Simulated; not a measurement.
# Co4Sb4, RPBE: a self-consistent calculation at fixed positions

Program: an electronic-structure code (development build), plane waves with its own PAW datasets. The cell is a known structure type with other elements put in, then strained and with its atoms displaced. It was generated, and needn't be a real material.

## Input

Lengths are in Å, energies in eV and positions fractional. Keys for the starting density, mixing and convergence are left out.

```yaml
crystal:
  lattice:
    - [6.156133, 0.026351, -0.013144]
    - [0.015907, 3.714959, -0.029563]
    - [-0.014399, -0.053647, 6.838848]
  atoms:
    - { symbol: Co, position: [0.236036, 0.311775, 0.577399] }
    - { symbol: Co, position: [0.320209, 0.701084, 0.096498] }
    - { symbol: Co, position: [0.670208, 0.306043, 0.915592] }
    - { symbol: Co, position: [0.779596, 0.746455, 0.443156] }
    - { symbol: Sb, position: [0.986369, 0.2456, 0.220906] }
    - { symbol: Sb, position: [0.493896, 0.701981, 0.735738] }
    - { symbol: Sb, position: [0.513503, 0.231099, 0.333553] }
    - { symbol: Sb, position: [0.987554, 0.795905, 0.786894] }
kpoints:
  mp_grid: { grid: [3, 5, 3], shift: [0.0, 0.0, 0.0] }
magnetization:
  spin_polarized: false
scf:
  occupations: { method: fermi_dirac }
  lower_state_search: "off"
hamiltonian:
  pseudopotentials: { kind: paw }
  xc: rpbe
basis:
  ecutwfc: 420
```

## Result

- Free energy: -46492.7229 eV per cell, -5811.5904 eV per atom (its zero depends on the PAW datasets)
- Energy extrapolated to zero smearing: -46492.5657 eV per cell
- Valence electrons: 128
- k-points at the start of the run: 23
- Spin: not polarised

Electrons near each atom are the smooth valence density's integral over a sphere (radii in Å: Co 1.39, Sb 1.40). The spheres may overlap, only waves up to 11 Å⁻¹ are summed, and the values aren't ionic charges.

| Atom | Electrons |
|---|---|
| Co 1 | 16.67 |
| Co 2 | 16.35 |
| Co 3 | 16.68 |
| Co 4 | 16.66 |
| Sb 5 | 13.03 |
| Sb 6 | 13.41 |
| Sb 7 | 13.25 |
| Sb 8 | 13.04 |

Long-wave Fourier components of the smooth valence density, as the integral over the cell of the density times exp(-iG·r), in electrons:

| h k l | d, Å | Re | Im |
|---|---|---|---|
| 0 0 1 | 6.838 | -4.55 | 2.46 |
| 1 0 0 | 6.156 | -10.0 | 2.08 |
| 1 0 -1 | 4.585 | -2.61 | 1.57 |
| 1 0 1 | 4.566 | -4.28 | -2.46 |
| 0 1 0 | 3.715 | -13.2 | 0.41 |
| 0 0 2 | 3.419 | -3.38 | 4.51 |
| 0 1 -1 | 3.286 | 9.40 | 6.08 |
| 0 1 1 | 3.243 | -13.5 | -1.37 |
| 1 1 0 | 3.192 | 6.26 | 6.59 |
| 1 -1 0 | 3.168 | 9.61 | 2.76 |
| 2 0 0 | 3.078 | -3.78 | 3.65 |
| 1 0 -2 | 2.994 | 34.0 | 7.19 |
| 1 0 2 | 2.984 | -44.9 | -2.64 |
| 1 1 -1 | 2.910 | 47.0 | -10.1 |

This state isn't known to be the ground state. Spin polarisation was switched off, and a magnetic state may lie much lower.
